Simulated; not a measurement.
# CuSbBa2O6, LDA: a self-consistent calculation at fixed positions

Program: an electronic-structure code (development build), plane waves with its own PAW datasets. The cell is a known structure type with other elements put in, at an estimated volume. It was generated, and needn't be a real material.

## Input

Lengths are in Å, energies in eV and positions fractional. Keys for the starting density, mixing and convergence are left out.

```yaml
crystal:
  lattice:
    - [0.0, 3.90986211, 3.90986211]
    - [3.90986211, 0.0, 3.90986211]
    - [3.90986211, 3.90986211, 0.0]
  atoms:
    - { symbol: Cu, position: [0.0, 0.0, 0.0], spin: 2.0 }
    - { symbol: Sb, position: [0.5, 0.5, 0.5] }
    - { symbol: Ba, position: [0.25, 0.25, 0.25] }
    - { symbol: Ba, position: [0.75, 0.75, 0.75] }
    - { symbol: O, position: [0.753205861, 0.246794139, 0.246794139] }
    - { symbol: O, position: [0.246794139, 0.753205861, 0.753205861] }
    - { symbol: O, position: [0.246794139, 0.753205861, 0.246794139] }
    - { symbol: O, position: [0.753205861, 0.246794139, 0.753205861] }
    - { symbol: O, position: [0.246794139, 0.246794139, 0.753205861] }
    - { symbol: O, position: [0.753205861, 0.753205861, 0.246794139] }
kpoints:
  mp_grid: { grid: [4, 4, 4], shift: [0.0, 0.0, 0.0] }
magnetization:
  spin_polarized: true
scf:
  occupations: { method: gaussian, width: 0.0132 }
hamiltonian:
  pseudopotentials: { kind: paw }
  xc: lda
basis:
  ecutwfc: 420
```

## Result

- Free energy: -27785.7793 eV per cell, -2778.5779 eV per atom (its zero depends on the PAW datasets)
- Energy extrapolated to zero smearing: -27785.7793 eV per cell
- Valence electrons: 90
- k-points at the start of the run: 8
- Spin: collinear
- Total spin moment of the cell: about 0.4 μB

Electrons near each atom are the smooth valence density's integral over a sphere (radii in Å: Cu 1.40, Sb 1.40, Ba 1.40, O 0.95). The spheres may overlap, only waves up to 11 Å⁻¹ are summed, and the values aren't ionic charges. The spin moments are the program's own, from other spheres that don't overlap.

| Atom | Electrons | Spin moment, μB |
|---|---|---|
| Cu 1 | 19.71 | 0.19 |
| Sb 2 | 14.12 | 0.00 |
| Ba 3 | 7.50 | 0.00 |
| Ba 4 | 7.50 | 0.00 |
| O 5 | 5.71 | 0.03 |
| O 6 | 5.71 | 0.03 |
| O 7 | 5.71 | 0.03 |
| O 8 | 5.71 | 0.03 |
| O 9 | 5.71 | 0.03 |
| O 10 | 5.71 | 0.03 |

Long-wave Fourier components of the smooth valence density, as its integral over the cell times exp(-iG·r), in electrons:

| h k l | d, Å | Re | Im |
|---|---|---|---|
| 0 0 1 | 4.515 | 5.85 | 0.00 |
| 0 1 0 | 4.515 | 5.85 | 0.00 |
| 1 0 0 | 4.515 | 5.85 | 0.00 |
| 1 1 1 | 4.515 | 5.85 | 0.00 |
| 0 1 1 | 3.910 | 26.1 | 0.00 |
| 1 0 1 | 3.910 | 26.1 | 0.00 |
| 1 1 0 | 3.910 | 26.1 | 0.00 |
| 0 1 -1 | 2.765 | 19.3 | 0.00 |
| 1 0 -1 | 2.765 | 19.3 | 0.00 |
| 1 1 2 | 2.765 | 19.3 | 0.00 |
| 1 2 1 | 2.765 | 19.3 | 0.00 |
| 1 -1 0 | 2.765 | 19.3 | 0.00 |
| 2 1 1 | 2.765 | 19.3 | 0.00 |
| 0 1 2 | 2.358 | 5.45 | 0.00 |

This state isn't known to be the ground state.
